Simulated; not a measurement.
# Ag2CdMgY2Na2S4, BLYP: a self-consistent calculation at fixed positions

Program: an electronic-structure code (development build), plane waves with its own PAW datasets. The cell is a stack of two films. It was generated, and needn't be a real material.

## Input

Lengths are in Å, energies in eV and positions fractional. Keys for the starting density, mixing and convergence are left out.

```yaml
crystal:
  lattice:
    - [4.313824, -0.034063, -0.043395]
    - [-2.127412, -3.769138, -0.020486]
    - [-0.162104, 0.181956, 16.038446]
  atoms:
    - { symbol: Ag, position: [0.195013, 0.791313, 0.029499] }
    - { symbol: Ag, position: [0.501617, 0.388847, 0.159332] }
    - { symbol: Cd, position: [0.148948, 0.684116, 0.250677] }
    - { symbol: Mg, position: [0.818403, 0.041947, 0.095022] }
    - { symbol: "Y", position: [0.816596, 0.128089, 0.403519] }
    - { symbol: "Y", position: [0.153415, 0.804823, 0.735007] }
    - { symbol: Na, position: [0.450624, 0.416244, 0.577233] }
    - { symbol: Na, position: [0.701814, 0.095089, 0.907094] }
    - { symbol: S, position: [0.194474, 0.82011, 0.499006] }
    - { symbol: S, position: [0.40775, 0.333144, 0.830274] }
    - { symbol: S, position: [0.379872, 0.350908, 0.335284] }
    - { symbol: S, position: [0.843114, 0.091276, 0.674882] }
kpoints:
  mp_grid: { grid: [5, 5, 2], shift: [0.5, 0.0, 0.5] }
magnetization:
  spin_polarized: false
scf:
  occupations: { method: cold, width: 0.0179 }
hamiltonian:
  pseudopotentials: { kind: paw }
  xc: blyp
basis:
  ecutwfc: 420
```

## Result

- Free energy: -39746.2159 eV per cell, -3312.1847 eV per atom (its zero depends on the PAW datasets)
- Energy extrapolated to zero smearing: -39746.2158 eV per cell
- Valence electrons: 132
- k-points at the start of the run: 25
- Spin: not polarised

Electrons near each atom are the smooth valence density's integral over a sphere (radii in Å: Ag 1.40, Cd 1.40, Mg 1.40, Y 1.40, Na 1.40, S 1.32). The spheres may overlap, only waves up to 11 Å⁻¹ are summed, and the values aren't ionic charges.

| Atom | Electrons |
|---|---|
| Ag 1 | 18.10 |
| Ag 2 | 18.14 |
| Cd 3 | 18.81 |
| Mg 4 | 9.09 |
| Y 5 | 8.89 |
| Y 6 | 8.96 |
| Na 7 | 8.36 |
| Na 8 | 8.47 |
| S 9 | 5.36 |
| S 10 | 5.44 |
| S 11 | 5.55 |
| S 12 | 5.52 |

Long-wave Fourier components of the smooth valence density, as its integral over the cell times exp(-iG·r), in electrons:

| h k l | d, Å | Re | Im |
|---|---|---|---|
| 0 0 1 | 16.033 | 17.7 | -25.6 |
| 0 0 2 | 8.017 | -7.24 | -18.2 |
| 0 0 3 | 5.344 | -2.23 | -3.66 |
| 0 0 4 | 4.008 | 3.62 | -1.87 |
| 0 1 0 | 3.785 | 1.16 | 5.55 |
| 1 0 0 | 3.772 | -2.42 | -18.6 |
| 1 -1 0 | 3.723 | -14.9 | -11.0 |
| 0 1 -1 | 3.702 | 2.76 | -5.99 |
| 1 0 -1 | 3.696 | 7.00 | -1.18 |
| 0 1 1 | 3.666 | 12.6 | 21.0 |
| 1 0 1 | 3.649 | -8.78 | -2.13 |
| 1 -1 -1 | 3.631 | -6.86 | -10.4 |
| 1 -1 1 | 3.621 | -14.8 | -0.75 |
| 0 1 -2 | 3.453 | 12.0 | -11.6 |

This state isn't known to be the ground state.
